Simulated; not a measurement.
# BiCm, PBE: a self-consistent calculation at fixed positions

Program: an electronic-structure code (development build), plane waves with its own PAW datasets. The cell matches entry 1527406 of the Crystallography Open Database, at 0.987 times its volume per atom.

## Input

Lengths are in Å, energies in eV and positions fractional. Keys for the starting density, mixing and convergence are left out.

```yaml
crystal:
  lattice:
    - [0.0, 3.150544, 3.150544]
    - [3.150544, 0.0, 3.150544]
    - [3.150544, 3.150544, 0.0]
  atoms:
    - { symbol: Bi, position: [0.0, 0.0, 0.0] }
    - { symbol: Cm, position: [0.5, 0.5, 0.5] }
kpoints:
  mp_grid: { grid: [5, 5, 5], shift: [0.0, 0.0, 0.0] }
magnetization:
  spin_polarized: false
scf:
  occupations: { method: fermi_dirac }
  lower_state_search: "off"
hamiltonian:
  pseudopotentials: { kind: paw }
  xc: pbe
basis:
  ecutwfc: 420
```

## Result

- Free energy: -28587.5335 eV per cell, -14293.7667 eV per atom (its zero depends on the PAW datasets)
- Energy extrapolated to zero smearing: -28587.1612 eV per cell
- Valence electrons: 33
- k-points at the start of the run: 10
- Spin: not polarised

Electrons near each atom are the smooth valence density's integral over a sphere (radii in Å: Bi 1.40, Cm 1.40). The spheres may overlap, only waves up to 11 Å⁻¹ are summed, and the values aren't ionic charges.

| Atom | Electrons |
|---|---|
| Bi 1 | 13.06 |
| Cm 2 | 15.47 |

Long-wave Fourier components of the smooth valence density, as its integral over the cell times exp(-iG·r), in electrons:

| h k l | d, Å | Re | Im |
|---|---|---|---|
| 0 0 1 | 3.638 | -1.88 | 0.00 |
| 0 1 0 | 3.638 | -1.88 | 0.00 |
| 1 0 0 | 3.638 | -1.88 | 0.00 |
| 1 1 1 | 3.638 | -1.88 | 0.00 |
| 0 1 1 | 3.151 | 18.4 | 0.00 |
| 1 0 1 | 3.151 | 18.4 | 0.00 |
| 1 1 0 | 3.151 | 18.4 | 0.00 |
| 0 1 -1 | 2.228 | 11.9 | 0.00 |
| 1 0 -1 | 2.228 | 11.9 | 0.00 |
| 1 1 2 | 2.228 | 11.9 | 0.00 |
| 1 2 1 | 2.228 | 11.9 | 0.00 |
| 1 -1 0 | 2.228 | 11.9 | 0.00 |
| 2 1 1 | 2.228 | 11.9 | 0.00 |
| 0 1 2 | 1.900 | -1.16 | 0.00 |

This state isn't known to be the ground state.
